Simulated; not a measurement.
# S2Zn2, r2SCAN: a self-consistent calculation at fixed positions

Program: an electronic-structure code (development build), plane waves with its own PAW datasets. The cell is a crystal's, with a point defect. It was generated, and needn't be a real material.

## Input

Lengths are in Å, energies in eV and positions fractional. Keys for the starting density, mixing and convergence are left out.

```yaml
crystal:
  lattice:
    - [-2.691043, 0.015444, 2.694155]
    - [2.645802, -0.011104, 2.648913]
    - [-0.026548, 5.309631, 0.00434]
  atoms:
    - { symbol: S, position: [0.997885, 0.020456, 0.03197] }
    - { symbol: Zn, position: [0.478881, 0.496863, 0.516969] }
    - { symbol: S, position: [0.006996, 0.537525, 0.240606] }
    - { symbol: Zn, position: [0.517006, 0.9955, 0.739729] }
kpoints:
  mp_grid: { grid: [5, 5, 4], shift: [0.5, 0.0, 0.5] }
magnetization:
  spin_polarized: false
scf:
  occupations: { method: gaussian, width: 0.0754 }
  lower_state_search: "off"
hamiltonian:
  pseudopotentials: { kind: paw }
  xc: r2scan
basis:
  ecutwfc: 500
```

## Result

- Free energy: -8462.1569 eV per cell, -2115.5392 eV per atom (its zero depends on the PAW datasets)
- Energy extrapolated to zero smearing: -8462.1569 eV per cell
- Valence electrons: 36
- k-points at the start of the run: 50
- Spin: not polarised

Electrons near each atom are the smooth valence density's integral over a sphere (radii in Å: S 1.32, Zn 1.40). The spheres may overlap, only waves up to 11 Å⁻¹ are summed, and the values aren't ionic charges.

| Atom | Electrons |
|---|---|
| S 1 | 5.52 |
| Zn 2 | 11.58 |
| S 3 | 5.54 |
| Zn 4 | 11.52 |

Long-wave Fourier components of the smooth valence density, as its integral over the cell times exp(-iG·r), in electrons:

| h k l | d, Å | Re | Im |
|---|---|---|---|
| 0 0 1 | 5.309 | -6.42 | 6.18 |
| 1 0 0 | 3.808 | -11.8 | -0.35 |
| 0 1 0 | 3.744 | 0.07 | 0.46 |
| 1 0 1 | 3.106 | 11.0 | -11.6 |
| 1 0 -1 | 3.082 | 12.7 | 13.7 |
| 0 1 -1 | 3.068 | 9.99 | -9.77 |
| 0 1 1 | 3.051 | 10.6 | 9.41 |
| 1 1 0 | 2.671 | 0.00 | 2.15 |
| 1 -1 0 | 2.668 | 0.04 | 1.82 |
| 0 0 2 | 2.655 | -0.27 | -3.92 |
| 1 -1 1 | 2.393 | -6.59 | -5.88 |
| 1 1 1 | 2.388 | -5.55 | -6.56 |
| 1 1 -1 | 2.385 | -4.95 | 4.00 |
| 1 -1 -1 | 2.374 | -4.01 | 4.51 |

This state isn't known to be the ground state.
